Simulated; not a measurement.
# P5Ce, PBE: a self-consistent calculation at fixed positions

Program: an electronic-structure code (development build), plane waves with its own PAW datasets. The cell is a known structure type with other elements put in, at an estimated volume. It was generated, and needn't be a real material.

## Input

Lengths are in Å, energies in eV and positions fractional. Keys for the starting density, mixing and convergence are left out.

```yaml
crystal:
  lattice:
    - [2.852056, 4.939901, 0.0]
    - [-2.852056, 4.939901, 0.0]
    - [0.0, 0.0, 4.434408]
  atoms:
    - { symbol: P, position: [0.3333, 0.3334, 0.0] }
    - { symbol: P, position: [0.6666, 0.6667, 0.0] }
    - { symbol: Ce, position: [0.0, 0.0, 0.0] }
    - { symbol: P, position: [0.5, 0.5, 0.5] }
    - { symbol: P, position: [0.5, 0.0, 0.5] }
    - { symbol: P, position: [0.0, 0.5, 0.5] }
kpoints:
  mp_grid: { grid: [4, 4, 4], shift: [0.0, 0.0, 0.5] }
magnetization:
  spin_polarized: false
scf:
  occupations: { method: fermi_dirac }
  lower_state_search: "off"
hamiltonian:
  pseudopotentials: { kind: paw }
  xc: pbe
basis:
  ecutwfc: 420
```

## Result

- Free energy: -10353.2521 eV per cell, -1725.5420 eV per atom (its zero depends on the PAW datasets)
- Energy extrapolated to zero smearing: -10353.1274 eV per cell
- Valence electrons: 37
- k-points at the start of the run: 14
- Spin: not polarised

Electrons near each atom are the smooth valence density's integral over a sphere (radii in Å: P 1.39, Ce 1.40). The spheres may overlap, only waves up to 11 Å⁻¹ are summed, and the values aren't ionic charges.

| Atom | Electrons |
|---|---|
| P 1 | 4.25 |
| P 2 | 4.25 |
| Ce 3 | 9.19 |
| P 4 | 4.15 |
| P 5 | 4.15 |
| P 6 | 4.15 |

Long-wave Fourier components of the smooth valence density, as its integral over the cell times exp(-iG·r), in electrons:

| h k l | d, Å | Re | Im |
|---|---|---|---|
| 0 1 0 | 4.940 | 1.17 | 0.00 |
| 1 0 0 | 4.940 | 1.17 | 0.00 |
| 1 1 0 | 4.940 | 1.18 | 0.00 |
| 0 0 1 | 4.434 | 4.49 | 0.00 |
| 0 1 1 | 3.300 | 5.21 | 0.00 |
| 0 1 -1 | 3.300 | 5.21 | 0.00 |
| 1 0 1 | 3.300 | 5.21 | 0.00 |
| 1 0 -1 | 3.300 | 5.21 | 0.00 |
| 1 1 1 | 3.300 | 5.21 | 0.00 |
| 1 1 -1 | 3.300 | 5.21 | 0.00 |
| 1 -1 0 | 2.852 | 5.49 | 0.00 |
| 1 2 0 | 2.852 | 5.49 | 0.00 |
| 2 1 0 | 2.852 | 5.49 | 0.00 |
| 0 2 0 | 2.470 | 4.93 | 0.00 |

This state isn't known to be the ground state.
